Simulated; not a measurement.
# Rb2O6N, r2SCAN0: a self-consistent calculation at fixed positions

Program: an electronic-structure code (development build), plane waves with its own PAW datasets. The cell is a crystal's, with a point defect. It was generated, and needn't be a real material.

## Input

Lengths are in Å, energies in eV and positions fractional. Keys for the starting density, mixing and convergence are left out.

```yaml
crystal:
  lattice:
    - [5.883214, -0.164525, 0.111652]
    - [-0.150415, 5.289435, 0.034486]
    - [0.094531, 0.031937, 5.000984]
  atoms:
    - { symbol: Rb, position: [0.016683, 0.489469, 0.613516] }
    - { symbol: Rb, position: [0.512358, 0.986608, 0.400524] }
    - { symbol: O, position: [0.991854, 0.00961, 0.258214] }
    - { symbol: O, position: [0.506595, 0.498823, 0.742253] }
    - { symbol: O, position: [0.175623, 0.018958, 0.86276] }
    - { symbol: O, position: [0.800921, 0.998497, 0.84137] }
    - { symbol: O, position: [0.698561, 0.488739, 0.111189] }
    - { symbol: O, position: [0.304647, 0.504142, 0.127281] }
    - { symbol: "N", position: [0.488358, 0.515682, 0.008062] }
kpoints:
  mp_grid: { grid: [2, 2, 2], shift: [0, 0, 0] }
magnetization:
  spin_polarized: false
scf:
  occupations: { method: fermi_dirac }
hamiltonian:
  pseudopotentials: { kind: paw }
  xc: r2scan0
basis:
  ecutwfc: 500
```

## Result

The hybrid ran on the mesh above. Its free energy and density were then corrected to a 3×4×4 mesh, by adding the change that an r2SCAN run showed between the two meshes.

- Free energy: -10330.4016 eV per cell, -1147.8224 eV per atom (its zero depends on the PAW datasets)
- Valence electrons: 59
- k-points at the start of the run: 8
- Spin: not polarised

Electrons near each atom are the smooth valence density's integral over a sphere (radii in Å: Rb 1.40, O 0.95, N 1.02). The spheres may overlap, only waves up to 11 Å⁻¹ are summed, and the values aren't ionic charges.

| Atom | Electrons |
|---|---|
| Rb 1 | 7.46 |
| Rb 2 | 7.45 |
| O 3 | 5.13 |
| O 4 | 5.84 |
| O 5 | 5.16 |
| O 6 | 5.15 |
| O 7 | 5.75 |
| O 8 | 6.05 |
| N 9 | 6.26 |

Long-wave Fourier components of the smooth valence density, as its integral over the cell times exp(-iG·r), in electrons:

| h k l | d, Å | Re | Im |
|---|---|---|---|
| 1 0 0 | 5.873 | -3.57 | 0.46 |
| 0 1 0 | 5.283 | -4.53 | -0.68 |
| 0 0 1 | 4.998 | 7.61 | 1.54 |
| 1 -1 0 | 4.043 | 9.76 | 3.20 |
| 1 0 1 | 3.881 | -3.43 | 2.11 |
| 1 1 0 | 3.821 | 9.49 | -0.06 |
| 1 0 -1 | 3.736 | -2.89 | -2.13 |
| 0 1 1 | 3.657 | -4.55 | -1.99 |
| 0 1 -1 | 3.605 | -5.53 | 1.40 |
| 1 -1 1 | 3.167 | 13.8 | -0.11 |
| 1 -1 -1 | 3.120 | 13.2 | -2.20 |
| 1 1 1 | 3.089 | 13.3 | -1.12 |
| 1 1 -1 | 2.985 | 13.0 | -0.52 |
| 2 0 0 | 2.937 | 6.17 | -1.79 |

This state isn't known to be the ground state.
